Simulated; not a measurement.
# Ba2CuBr2P2, PBEsol with spin-orbit coupling: a self-consistent calculation at fixed positions

Program: an electronic-structure code (development build), plane waves with its own PAW datasets. The cell is a crystal's, with a point defect. It was generated, and needn't be a real material.

## Input

Lengths are in Å, energies in eV and positions fractional. Keys for the starting density, mixing and convergence are left out.

```yaml
crystal:
  lattice:
    - [4.711899, 0.038408, 0.00667]
    - [-2.322688, 4.037985, -0.015286]
    - [-2.329584, 1.301584, 10.64094]
  atoms:
    - { symbol: Ba, position: [0.748454, 0.183274, 0.250326] }
    - { symbol: Ba, position: [0.285917, 0.74287, 0.751748] }
    - { symbol: Cu, position: [0.480388, 0.493176, 0.492181] }
    - { symbol: Br, position: [0.998457, 0.978738, 0.019002] }
    - { symbol: P, position: [0.44607, 0.543011, 0.310813] }
    - { symbol: P, position: [0.564776, 0.463469, 0.682294] }
    - { symbol: Br, position: [0.842016, 0.075961, 0.594112] }
kpoints:
  mp_grid: { grid: [5, 5, 2], shift: [0.0, 0.0, 0.5] }
magnetization:
  noncollinear: true
  spin_orbit: true
scf:
  occupations: { method: fermi_dirac }
hamiltonian:
  pseudopotentials: { kind: paw_fr }
  xc: pbesol
basis:
  ecutwfc: 420
```

## Result

- Free energy: -25279.4299 eV per cell, -3611.3471 eV per atom (its zero depends on the PAW datasets)
- Energy extrapolated to zero smearing: -25279.3295 eV per cell
- Valence electrons: 63
- k-points at the start of the run: 25
- Spin: spinor wavefunctions, with every site's spin moment under 0.01 μB

Electrons near each atom are the smooth valence density's integral over a sphere (radii in Å: Ba 1.40, Cu 1.40, Br 1.40, P 1.39). The spheres may overlap, only waves up to 11 Å⁻¹ are summed, and the values aren't ionic charges.

| Atom | Electrons |
|---|---|
| Ba 1 | 7.48 |
| Ba 2 | 7.54 |
| Cu 3 | 19.21 |
| Br 4 | 6.01 |
| P 5 | 5.05 |
| P 6 | 4.93 |
| Br 7 | 6.12 |

Long-wave Fourier components of the smooth valence density, as its integral over the cell times exp(-iG·r), in electrons:

| h k l | d, Å | Re | Im |
|---|---|---|---|
| 0 0 1 | 10.648 | -20.9 | 1.79 |
| 0 0 2 | 5.324 | 5.74 | -4.43 |
| 1 0 0 | 4.070 | -16.1 | 1.91 |
| 0 1 0 | 4.027 | -11.9 | -1.43 |
| 1 -1 -1 | 4.011 | -15.5 | -3.78 |
| 1 0 -1 | 3.975 | 14.3 | -1.62 |
| 1 -1 0 | 3.927 | 15.7 | 8.21 |
| 0 1 1 | 3.926 | 12.0 | 2.95 |
| 1 0 1 | 3.649 | 25.2 | -0.19 |
| 0 1 -1 | 3.626 | 25.2 | 2.49 |
| 1 -1 -2 | 3.601 | 24.0 | -1.06 |
| 0 0 3 | 3.549 | -6.46 | 0.21 |
| 1 0 -2 | 3.453 | -11.1 | 3.18 |
| 1 -1 1 | 3.426 | -12.4 | -5.74 |

This state isn't known to be the ground state.
